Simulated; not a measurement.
# I4Ga8, a composed functional: a self-consistent calculation at fixed positions

Program: an electronic-structure code (development build), plane waves with its own PAW datasets. The cell is a slab in vacuum. It was generated, and needn't be a real material.

## Input

Lengths are in Å, energies in eV and positions fractional. Keys for the starting density, mixing and convergence are left out.

```yaml
crystal:
  lattice:
    - [4.52588, 0.0, 0.0]
    - [2.260136, 5.900963, 0.0]
    - [0.0, 0.0, 27.17054339]
  atoms:
    - { symbol: I, position: [0.902234, 0.759789, 0.34162508] }
    - { symbol: I, position: [0.58166, 0.358283, 0.4417537] }
    - { symbol: I, position: [0.41729, 0.890761, 0.55987574] }
    - { symbol: I, position: [0.124171, 0.549604, 0.66418597] }
    - { symbol: Ga, position: [0.526334, 0.390433, 0.31283879] }
    - { symbol: Ga, position: [0.363574, 0.940865, 0.43790915] }
    - { symbol: Ga, position: [0.123647, 0.460694, 0.52914472] }
    - { symbol: Ga, position: [0.697739, 0.095526, 0.64522199] }
    - { symbol: Ga, position: [0.158713, 0.285617, 0.35989756] }
    - { symbol: Ga, position: [0.899393, 0.731083, 0.45517048] }
    - { symbol: Ga, position: [0.609036, 0.307657, 0.58322573] }
    - { symbol: Ga, position: [0.433254, 0.887369, 0.68716121] }
kpoints:
  mp_grid: { grid: [4, 3, 1], shift: [0.5, 0.0, 0.0] }
magnetization:
  spin_polarized: false
scf:
  occupations: { method: fermi_dirac }
  lower_state_search: "off"
hamiltonian:
  pseudopotentials: { kind: paw }
  xc: { exchange: { rpw86: 0.59, b88: 0.41 }, correlation: vwn5 }
efield:
  axis: 3
  dipole_correction: true
  amplitude: 0.255
basis:
  ecutwfc: 420
```

## Result

- Free energy: -61174.5204 eV per cell, -5097.8767 eV per atom (its zero depends on the PAW datasets)
- Energy extrapolated to zero smearing: -61174.3955 eV per cell
- Valence electrons: 172
- k-points at the start of the run: 6
- Spin: not polarised

Electrons near each atom are the smooth valence density's integral over a sphere (radii in Å: I 1.40, Ga 1.40). The spheres may overlap, only waves up to 11 Å⁻¹ are summed, and the values aren't ionic charges.

| Atom | Electrons |
|---|---|
| I 1 | 15.13 |
| I 2 | 15.16 |
| I 3 | 15.10 |
| I 4 | 15.12 |
| Ga 5 | 11.78 |
| Ga 6 | 11.85 |
| Ga 7 | 11.88 |
| Ga 8 | 12.21 |
| Ga 9 | 11.91 |
| Ga 10 | 11.97 |
| Ga 11 | 12.18 |
| Ga 12 | 11.77 |

Long-wave Fourier components of the smooth valence density, as its integral over the cell times exp(-iG·r), in electrons:

| h k l | d, Å | Re | Im |
|---|---|---|---|
| 0 0 1 | 27.171 | -124 | 0.98 |
| 0 0 2 | 13.585 | 24.3 | 0.64 |
| 0 0 3 | 9.057 | 39.0 | -4.31 |
| 0 0 4 | 6.793 | -29.3 | 6.96 |
| 0 1 0 | 5.901 | -9.96 | 1.34 |
| 0 1 1 | 5.766 | 0.91 | 12.8 |
| 0 1 -1 | 5.766 | 11.9 | -12.6 |
| 0 0 5 | 5.434 | -12.3 | -6.72 |
| 0 1 2 | 5.412 | 0.02 | -11.7 |
| 0 1 -2 | 5.412 | -0.54 | 9.11 |
| 0 1 3 | 4.944 | 10.3 | -6.02 |
| 0 1 -3 | 4.944 | -11.6 | 0.37 |
| 0 0 6 | 4.528 | 23.6 | 5.17 |
| 0 1 4 | 4.455 | -19.7 | 22.8 |

This state isn't known to be the ground state.
